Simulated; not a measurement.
# Be2Rh4O8, r2SCAN: a self-consistent calculation at fixed positions

Program: an electronic-structure code (development build), plane waves with its own PAW datasets. The cell is a known structure type with other elements put in, then strained and with its atoms displaced. It was generated, and needn't be a real material.

## Input

Lengths are in Å, energies in eV and positions fractional. Keys for the starting density, mixing and convergence are left out.

```yaml
crystal:
  lattice:
    - [-0.001158, 4.112351, 4.155944]
    - [4.243233, 0.006425, 4.148361]
    - [4.217144, 4.078679, 0.032514]
  atoms:
    - { symbol: Be, position: [0.993936, 0.043943, 0.00623] }
    - { symbol: Be, position: [0.224165, 0.252989, 0.26158] }
    - { symbol: Rh, position: [0.636237, 0.627168, 0.587865] }
    - { symbol: Rh, position: [0.11749, 0.628712, 0.655188] }
    - { symbol: Rh, position: [0.634503, 0.644984, 0.128639] }
    - { symbol: Rh, position: [0.609531, 0.094533, 0.616541] }
    - { symbol: O, position: [0.404876, 0.39906, 0.343776] }
    - { symbol: O, position: [0.353734, 0.899293, 0.889394] }
    - { symbol: O, position: [0.303192, 0.420888, 0.911898] }
    - { symbol: O, position: [0.859018, 0.383369, 0.908043] }
    - { symbol: O, position: [0.885213, 0.313563, 0.421859] }
    - { symbol: O, position: [0.870684, 0.857584, 0.856312] }
    - { symbol: O, position: [0.395827, 0.890074, 0.390736] }
    - { symbol: O, position: [0.900514, 0.855554, 0.35416] }
kpoints:
  mp_grid: { grid: [4, 4, 4], shift: [0.0, 0.0, 0.5] }
magnetization:
  spin_polarized: false
scf:
  occupations: { method: fermi_dirac }
  lower_state_search: "off"
hamiltonian:
  pseudopotentials: { kind: paw }
  xc: r2scan
basis:
  ecutwfc: 500
```

## Result

- Free energy: -30389.3843 eV per cell, -2170.6703 eV per atom (its zero depends on the PAW datasets)
- Energy extrapolated to zero smearing: -30389.3252 eV per cell
- Valence electrons: 120
- k-points at the start of the run: 32
- Spin: not polarised

Electrons near each atom are the smooth valence density's integral over a sphere (radii in Å: Be 1.31, Rh 1.40, O 0.95). The spheres may overlap, only waves up to 11 Å⁻¹ are summed, and the values aren't ionic charges.

| Atom | Electrons |
|---|---|
| Be 1 | 3.07 |
| Be 2 | 3.08 |
| Rh 3 | 16.63 |
| Rh 4 | 16.99 |
| Rh 5 | 16.77 |
| Rh 6 | 16.68 |
| O 7 | 5.71 |
| O 8 | 5.74 |
| O 9 | 5.77 |
| O 10 | 5.74 |
| O 11 | 5.72 |
| O 12 | 5.86 |
| O 13 | 5.80 |
| O 14 | 5.71 |

Long-wave Fourier components of the smooth valence density, as its integral over the cell times exp(-iG·r), in electrons:

| h k l | d, Å | Re | Im |
|---|---|---|---|
| 1 0 0 | 4.811 | -15.7 | 18.3 |
| 1 1 1 | 4.809 | -20.1 | -17.2 |
| 0 1 0 | 4.798 | -15.3 | 22.4 |
| 0 0 1 | 4.758 | -17.8 | 15.5 |
| 0 1 1 | 4.231 | -5.47 | 0.73 |
| 1 1 0 | 4.136 | -6.47 | -0.57 |
| 1 0 1 | 4.092 | 7.21 | 0.20 |
| 1 2 1 | 2.966 | 1.61 | -9.95 |
| 1 -1 0 | 2.951 | 0.20 | 1.98 |
| 1 0 -1 | 2.949 | 1.49 | -9.06 |
| 1 1 2 | 2.932 | 0.13 | -8.16 |
| 2 1 1 | 2.923 | -0.83 | 1.45 |
| 0 1 -1 | 2.895 | -0.72 | -0.76 |
| 0 2 1 | 2.544 | 13.0 | 20.2 |

This state isn't known to be the ground state.
